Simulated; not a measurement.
# La2NiO4, a composed functional: a self-consistent calculation at fixed positions

Program: an electronic-structure code (development build), plane waves with its own PAW datasets. The cell matches entry 1533571 of the Crystallography Open Database, at 0.978 times its volume per atom.

## Input

Lengths are in Å, energies in eV and positions fractional. Keys for the starting density, mixing and convergence are left out.

```yaml
crystal:
  lattice:
    - [-1.92805, 1.92805, 6.330157]
    - [1.92805, -1.92805, 6.330157]
    - [1.92805, 1.92805, -6.330157]
  atoms:
    - { symbol: La, position: [0.3618, 0.3618, 0.0] }
    - { symbol: La, position: [0.6382, 0.6382, 0.0] }
    - { symbol: Ni, position: [0.0, 0.0, 0.0] }
    - { symbol: O, position: [0.5, 0.0, 0.5] }
    - { symbol: O, position: [0.0, 0.5, 0.5] }
    - { symbol: O, position: [0.175, 0.175, 0.0] }
    - { symbol: O, position: [0.825, 0.825, 0.0] }
kpoints:
  mp_grid: { grid: [5, 5, 7], shift: [0.0, 0.0, 0.0] }
magnetization:
  spin_polarized: false
scf:
  occupations: { method: fermi_dirac }
  lower_state_search: "off"
hamiltonian:
  pseudopotentials: { kind: paw }
  xc:
    exchange: { pbe: { weight: 1.0, kappa: 1.22, mu: 0.2336 } }
    correlation: lyp
basis:
  ecutwfc: 420
```

## Result

- Free energy: -20672.2003 eV per cell, -2953.1715 eV per atom (its zero depends on the PAW datasets)
- Energy extrapolated to zero smearing: -20672.1593 eV per cell
- Valence electrons: 64
- k-points at the start of the run: 54
- Spin: not polarised

Electrons near each atom are the smooth valence density's integral over a sphere (radii in Å: La 1.40, Ni 1.38, O 0.95). The spheres may overlap, only waves up to 11 Å⁻¹ are summed, and the values aren't ionic charges.

| Atom | Electrons |
|---|---|
| La 1 | 8.22 |
| La 2 | 8.22 |
| Ni 3 | 18.34 |
| O 4 | 5.76 |
| O 5 | 5.76 |
| O 6 | 5.66 |
| O 7 | 5.66 |

Long-wave Fourier components of the smooth valence density, as its integral over the cell times exp(-iG·r), in electrons:

| h k l | d, Å | Re | Im |
|---|---|---|---|
| 1 1 -1 | 6.330 | 18.6 | 0.00 |
| 0 1 0 | 3.689 | 12.3 | 0.00 |
| 0 1 -1 | 3.689 | 12.3 | 0.00 |
| 1 0 0 | 3.689 | 12.3 | 0.00 |
| 1 0 -1 | 3.689 | 12.3 | 0.00 |
| 2 2 -2 | 3.165 | 12.0 | 0.00 |
| 1 2 -2 | 2.847 | 10.8 | 0.00 |
| 1 2 -1 | 2.847 | 10.8 | 0.00 |
| 2 1 -2 | 2.847 | 10.8 | 0.00 |
| 2 1 -1 | 2.847 | 10.8 | 0.00 |
| 0 0 1 | 2.727 | 19.9 | 0.00 |
| 1 -1 0 | 2.727 | 19.9 | 0.00 |
| 2 0 -1 | 2.504 | -1.27 | 0.00 |
| 0 2 -1 | 2.504 | -1.27 | 0.00 |

This state isn't known to be the ground state.
